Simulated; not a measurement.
# Se4Sb2Tl2, r2SCAN with spin-orbit coupling: a self-consistent calculation at fixed positions

Program: an electronic-structure code (development build), plane waves with its own PAW datasets. The cell is strained, with displaced atoms. It was generated, and needn't be a real material.

## Input

Lengths are in Å, energies in eV and positions fractional. Keys for the starting density, mixing and convergence are left out.

```yaml
crystal:
  lattice:
    - [4.146055, -0.007811, 0.068285]
    - [-0.008409, 4.44017, -0.0351]
    - [0.196034, -0.0936, 11.586796]
  atoms:
    - { symbol: Se, position: [0.003085, 0.459183, 0.280913] }
    - { symbol: Se, position: [0.453757, 0.493646, 0.763163] }
    - { symbol: Se, position: [0.981174, 0.473441, 0.711087] }
    - { symbol: Se, position: [0.539318, 0.502083, 0.22887] }
    - { symbol: Sb, position: [0.99407, 0.001034, 0.990963] }
    - { symbol: Sb, position: [0.554161, 0.005252, 0.486742] }
    - { symbol: Tl, position: [0.502642, 0.493823, 0.007692] }
    - { symbol: Tl, position: [0.003112, 0.48988, 0.507864] }
kpoints:
  mp_grid: { grid: [4, 4, 2], shift: [0.0, 0.0, 0.5] }
magnetization:
  noncollinear: true
  spin_orbit: true
scf:
  occupations: { method: fermi_dirac }
hamiltonian:
  pseudopotentials: { kind: paw_fr }
  xc: r2scan
basis:
  ecutwfc: 500
```

## Result

- Free energy: -57719.9269 eV per cell, -7214.9909 eV per atom (its zero depends on the PAW datasets)
- Energy extrapolated to zero smearing: -57719.8189 eV per cell
- Valence electrons: 120
- k-points at the start of the run: 16
- Spin: spinor wavefunctions, with every site's spin moment under 0.01 μB

Electrons near each atom are the smooth valence density's integral over a sphere (radii in Å: Se 1.40, Sb 1.40, Tl 1.40). The spheres may overlap, only waves up to 11 Å⁻¹ are summed, and the values aren't ionic charges.

| Atom | Electrons |
|---|---|
| Se 1 | 15.56 |
| Se 2 | 15.52 |
| Se 3 | 15.70 |
| Se 4 | 15.59 |
| Sb 5 | 12.98 |
| Sb 6 | 13.02 |
| Tl 7 | 11.39 |
| Tl 8 | 11.56 |

Long-wave Fourier components of the smooth valence density, as the integral over the cell of the density times exp(-iG·r), in electrons:

| h k l | d, Å | Re | Im |
|---|---|---|---|
| 0 0 1 | 11.581 | -3.37 | -0.45 |
| 0 0 2 | 5.790 | -6.99 | -1.20 |
| 0 1 0 | 4.440 | -47.8 | -7.26 |
| 0 1 -1 | 4.168 | 3.16 | 2.10 |
| 1 0 0 | 4.144 | 1.42 | 4.75 |
| 0 1 1 | 4.124 | 2.23 | 1.17 |
| 1 0 1 | 3.944 | 0.40 | -0.92 |
| 1 0 -1 | 3.861 | -9.95 | -5.11 |
| 0 0 3 | 3.860 | 7.44 | -0.24 |
| 0 1 -2 | 3.551 | 47.7 | -3.05 |
| 0 1 2 | 3.497 | 48.0 | 10.3 |
| 1 0 2 | 3.425 | 3.04 | 2.76 |
| 1 0 -2 | 3.318 | 0.09 | 3.35 |
| 1 -1 0 | 3.035 | 0.25 | 6.98 |

A later search on this cell and these settings reached a state 20 meV per atom lower, so the state above isn't the ground state.
